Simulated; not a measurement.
# WFeBa2O6, PBE: a self-consistent calculation at fixed positions

Program: an electronic-structure code (development build), plane waves with its own PAW datasets. The cell is strained, with displaced atoms. It was generated, and needn't be a real material.

## Input

Lengths are in Å, energies in eV and positions fractional. Keys for the starting density, mixing and convergence are left out.

```yaml
crystal:
  lattice:
    - [-3.041478, 2.920349, 4.313053]
    - [2.849051, -2.986322, 4.223489]
    - [3.054951, 2.999795, -4.35978]
  atoms:
    - { symbol: W, position: [0.002731, 0.997048, 0.00029] }
    - { symbol: Fe, position: [0.49753, 0.497728, 0.008683] }
    - { symbol: Ba, position: [0.752893, 0.245325, 0.495542] }
    - { symbol: Ba, position: [0.235186, 0.749689, 0.499971] }
    - { symbol: O, position: [0.238782, 0.235355, 0.476437] }
    - { symbol: O, position: [0.23482, 0.757566, 0.99525] }
    - { symbol: O, position: [0.759312, 0.761945, 0.522698] }
    - { symbol: O, position: [0.763206, 0.232822, 0.999935] }
    - { symbol: O, position: [0.239603, 0.240159, 0.002907] }
    - { symbol: O, position: [0.753626, 0.771111, 0.991553] }
kpoints:
  mp_grid: { grid: [4, 4, 4], shift: [0.5, 0.5, 0.0] }
magnetization:
  spin_polarized: true
scf:
  occupations: { method: fermi_dirac }
hamiltonian:
  pseudopotentials: { kind: paw }
  xc: pbe
basis:
  ecutwfc: 420
```

## Result

- Free energy: -30177.3088 eV per cell, -3017.7309 eV per atom (its zero depends on the PAW datasets)
- Energy extrapolated to zero smearing: -30177.2603 eV per cell
- Valence electrons: 86
- k-points at the start of the run: 32
- Spin: collinear
- Total spin moment of the cell: about 4.0 μB

Electrons near each atom are the smooth valence density's integral over a sphere (radii in Å: W 1.40, Fe 1.40, Ba 1.40, O 0.95). The spheres may overlap, only waves up to 11 Å⁻¹ are summed, and the values aren't ionic charges. The spin moments are the program's own, from other spheres that don't overlap.

| Atom | Electrons | Spin moment, μB |
|---|---|---|
| W 1 | 12.91 | -0.06 |
| Fe 2 | 15.09 | 3.49 |
| Ba 3 | 7.35 | 0.00 |
| Ba 4 | 7.35 | 0.00 |
| O 5 | 5.65 | 0.06 |
| O 6 | 5.67 | 0.06 |
| O 7 | 5.66 | 0.07 |
| O 8 | 5.66 | 0.07 |
| O 9 | 5.65 | 0.07 |
| O 10 | 5.65 | 0.05 |

Long-wave Fourier components of the smooth valence density, as its integral over the cell times exp(-iG·r), in electrons:

| h k l | d, Å | Re | Im |
|---|---|---|---|
| 1 0 -1 | 4.959 | -1.51 | -1.12 |
| 0 1 -1 | 4.899 | -0.08 | -0.80 |
| 1 0 0 | 4.828 | -0.43 | -0.33 |
| 0 1 0 | 4.752 | -0.34 | -0.02 |
| 1 1 -1 | 4.264 | 22.2 | 1.38 |
| 0 0 1 | 4.187 | 22.1 | -0.57 |
| 1 -1 0 | 4.170 | 22.2 | 0.26 |
| 1 1 -2 | 3.054 | 16.7 | 2.22 |
| 2 0 -1 | 3.014 | 16.3 | 1.04 |
| 1 -1 1 | 2.960 | 16.0 | 0.11 |
| 0 2 -1 | 2.950 | 16.2 | 1.82 |
| 1 -1 -1 | 2.950 | 16.0 | 1.19 |
| 1 1 0 | 2.925 | 15.8 | 1.01 |
| 2 1 -2 | 2.608 | -4.49 | -1.56 |

This state isn't known to be the ground state.
